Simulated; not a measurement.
# In2Er2Se, a composed functional: a self-consistent calculation at fixed positions

Program: an electronic-structure code (development build), plane waves with its own PAW datasets. The cell is a known structure type with other elements put in, at an estimated volume. It was generated, and needn't be a real material.

## Input

Lengths are in Å, energies in eV and positions fractional. Keys for the starting density, mixing and convergence are left out.

```yaml
crystal:
  lattice:
    - [4.289063, 0.0, 0.0]
    - [-2.144531, 3.714439, 0.0]
    - [0.0, 0.0, 7.622747]
  atoms:
    - { symbol: In, position: [0.3333, 0.6667, 0.62] }
    - { symbol: In, position: [0.6667, 0.3333, 0.38] }
    - { symbol: Er, position: [0.3333, 0.6667, 0.29] }
    - { symbol: Er, position: [0.6667, 0.3333, 0.71] }
    - { symbol: Se, position: [0.0, 0.0, 0.0] }
kpoints:
  mp_grid: { grid: [5, 5, 3], shift: [0.0, 0.0, 0.0] }
magnetization:
  spin_polarized: false
scf:
  occupations: { method: fermi_dirac }
  lower_state_search: "off"
hamiltonian:
  pseudopotentials: { kind: paw }
  xc:
    exchange: { pbe: { weight: 1.0, kappa: 0.893, mu: 0.2283 } }
    correlation: pbe
basis:
  ecutwfc: 420
```

## Result

- Free energy: -40883.7432 eV per cell, -8176.7486 eV per atom (its zero depends on the PAW datasets)
- Energy extrapolated to zero smearing: -40883.2999 eV per cell
- Valence electrons: 86
- k-points at the start of the run: 24
- Spin: not polarised

Electrons near each atom are the smooth valence density's integral over a sphere (radii in Å: In 1.40, Er 1.40, Se 1.40). The spheres may overlap, only waves up to 11 Å⁻¹ are summed, and the values aren't ionic charges.

| Atom | Electrons |
|---|---|
| In 1 | 12.06 |
| In 2 | 12.06 |
| Er 3 | 20.44 |
| Er 4 | 20.44 |
| Se 5 | 14.85 |

Long-wave Fourier components of the smooth valence density, as its integral over the cell times exp(-iG·r), in electrons:

| h k l | d, Å | Re | Im |
|---|---|---|---|
| 0 0 1 | 7.623 | -12.3 | 0.00 |
| 0 0 2 | 3.811 | -15.3 | 0.00 |
| 1 0 0 | 3.714 | -13.0 | 0.00 |
| 0 1 0 | 3.714 | -13.0 | 0.00 |
| 1 -1 0 | 3.714 | -13.0 | 0.00 |
| 1 0 1 | 3.339 | 5.31 | 0.00 |
| 1 0 -1 | 3.339 | 37.8 | 0.00 |
| 0 1 1 | 3.339 | 37.8 | 0.00 |
| 0 1 -1 | 3.339 | 5.31 | 0.00 |
| 1 -1 1 | 3.339 | 37.8 | 0.00 |
| 1 -1 -1 | 3.339 | 5.33 | 0.00 |
| 0 1 2 | 2.660 | 21.6 | 0.00 |
| 0 1 -2 | 2.660 | 21.0 | 0.00 |
| 1 0 2 | 2.660 | 21.0 | 0.00 |

This state isn't known to be the ground state.
